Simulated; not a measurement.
# NiSn, PBE: a self-consistent calculation at fixed positions

Program: an electronic-structure code (development build), plane waves with its own PAW datasets. The system is an isolated atom, molecule or cluster in a periodic box.

## Input

Lengths are in Å, energies in eV and positions fractional. Keys for the starting density, mixing and convergence are left out.

```yaml
crystal:
  lattice:
    - [10.96419, 0.0, 0.0]
    - [0.0, 8.739891, 0.0]
    - [0.0, 0.0, 5.752061]
  atoms:
    - { symbol: Ni, position: [0.170902, 0.734301, 0.659583] }
    - { symbol: Sn, position: [0.031432, 0.038118, 0.583585] }
kpoints:
  mp_grid: { grid: [1, 1, 1], shift: [0.0, 0.0, 0.0] }
magnetization:
  spin_polarized: false
scf:
  occupations: { method: fermi_dirac }
  lower_state_search: "off"
hamiltonian:
  pseudopotentials: { kind: paw }
  xc: pbe
basis:
  ecutwfc: 420
```

## Result

- Free energy: -11857.7927 eV per cell, -5928.8964 eV per atom (its zero depends on the PAW datasets)
- Energy extrapolated to zero smearing: -11857.6441 eV per cell
- Valence electrons: 32
- k-points at the start of the run: 1
- Spin: not polarised

Electrons near each atom are the smooth valence density's integral over a sphere (radii in Å: Ni 1.38, Sn 1.40). The spheres may overlap, only waves up to 11 Å⁻¹ are summed, and the values aren't ionic charges.

| Atom | Electrons |
|---|---|
| Ni 1 | 16.88 |
| Sn 2 | 11.93 |

Long-wave Fourier components of the smooth valence density, as its integral over the cell times exp(-iG·r), in electrons:

| h k l | d, Å | Re | Im |
|---|---|---|---|
| 1 0 0 | 10.964 | 21.3 | -18.1 |
| 0 1 0 | 8.740 | 10.8 | 14.4 |
| 1 1 0 | 6.834 | 25.1 | 4.32 |
| 1 -1 0 | 6.834 | -3.53 | -6.30 |
| 0 0 1 | 5.752 | -19.0 | 19.7 |
| 2 0 0 | 5.482 | 1.62 | -18.1 |
| 1 0 1 | 5.094 | -0.68 | 21.5 |
| 1 0 -1 | 5.094 | -26.7 | -2.50 |
| 0 1 1 | 4.805 | -20.4 | -2.16 |
| 0 1 -1 | 4.805 | 3.66 | -10.4 |
| 2 1 0 | 4.644 | 22.6 | -13.6 |
| 2 -1 0 | 4.644 | -2.09 | 8.12 |
| 1 1 1 | 4.401 | -20.3 | 14.8 |
| 1 1 -1 | 4.401 | -10.1 | -16.5 |

This state isn't known to be the ground state.
